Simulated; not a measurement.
# Au2Sm4, a composed functional: a self-consistent calculation at fixed positions

Program: an electronic-structure code (development build), plane waves with its own PAW datasets. The cell is a known structure type with other elements put in, at an estimated volume. It was generated, and needn't be a real material.

## Input

Lengths are in Å, energies in eV and positions fractional. Keys for the starting density, mixing and convergence are left out.

```yaml
crystal:
  lattice:
    - [0.0, 0.0, 5.93458652]
    - [3.98558754, -3.98558754, 2.96729326]
    - [3.98558754, 3.98558754, -2.96729326]
  atoms:
    - { symbol: Au, position: [0.25, 0.0, 0.0] }
    - { symbol: Au, position: [0.75, 0.0, 0.0] }
    - { symbol: Sm, position: [0.658, 0.5, 0.816] }
    - { symbol: Sm, position: [0.158, 0.184, 0.5] }
    - { symbol: Sm, position: [0.342, 0.5, 0.184] }
    - { symbol: Sm, position: [0.842, 0.816, 0.5] }
kpoints:
  mp_grid: { grid: [4, 3, 3], shift: [0.5, 0.5, 0.5] }
magnetization:
  spin_polarized: false
scf:
  occupations: { method: fermi_dirac }
  lower_state_search: "off"
hamiltonian:
  pseudopotentials: { kind: paw }
  xc:
    exchange: { pbe: { weight: 1.0, kappa: 1.035, mu: 0.2199 } }
    correlation: lda
basis:
  ecutwfc: 420
```

## Result

- Free energy: -59767.8656 eV per cell, -9961.3109 eV per atom (its zero depends on the PAW datasets)
- Energy extrapolated to zero smearing: -59767.1479 eV per cell
- Valence electrons: 102
- k-points at the start of the run: 12
- Spin: not polarised

Electrons near each atom are the smooth valence density's integral over a sphere (radii in Å: Au 1.40, Sm 1.40). The spheres may overlap, only waves up to 11 Å⁻¹ are summed, and the values aren't ionic charges.

| Atom | Electrons |
|---|---|
| Au 1 | 17.84 |
| Au 2 | 17.84 |
| Sm 3 | 13.70 |
| Sm 4 | 13.70 |
| Sm 5 | 13.70 |
| Sm 6 | 13.70 |

Long-wave Fourier components of the smooth valence density, as its integral over the cell times exp(-iG·r), in electrons:

| h k l | d, Å | Re | Im |
|---|---|---|---|
| 0 0 1 | 5.636 | 17.4 | 0.00 |
| 0 1 0 | 5.636 | 17.4 | 0.00 |
| 0 1 -1 | 3.986 | 11.3 | 0.00 |
| 0 1 1 | 3.986 | 11.3 | 0.00 |
| 1 0 1 | 3.056 | -27.1 | 0.00 |
| 1 0 -2 | 3.056 | 27.1 | 0.00 |
| 1 1 -2 | 3.056 | -27.1 | 0.00 |
| 1 2 -1 | 3.056 | 27.1 | 0.00 |
| 1 -1 0 | 3.056 | 27.1 | 0.00 |
| 1 -1 -1 | 3.056 | -27.1 | 0.00 |
| 1 1 1 | 3.056 | 27.1 | 0.00 |
| 1 2 0 | 3.056 | -27.1 | 0.00 |
| 2 1 -1 | 2.967 | 11.1 | 0.00 |
| 0 0 2 | 2.818 | 27.5 | 0.00 |

This state isn't known to be the ground state.
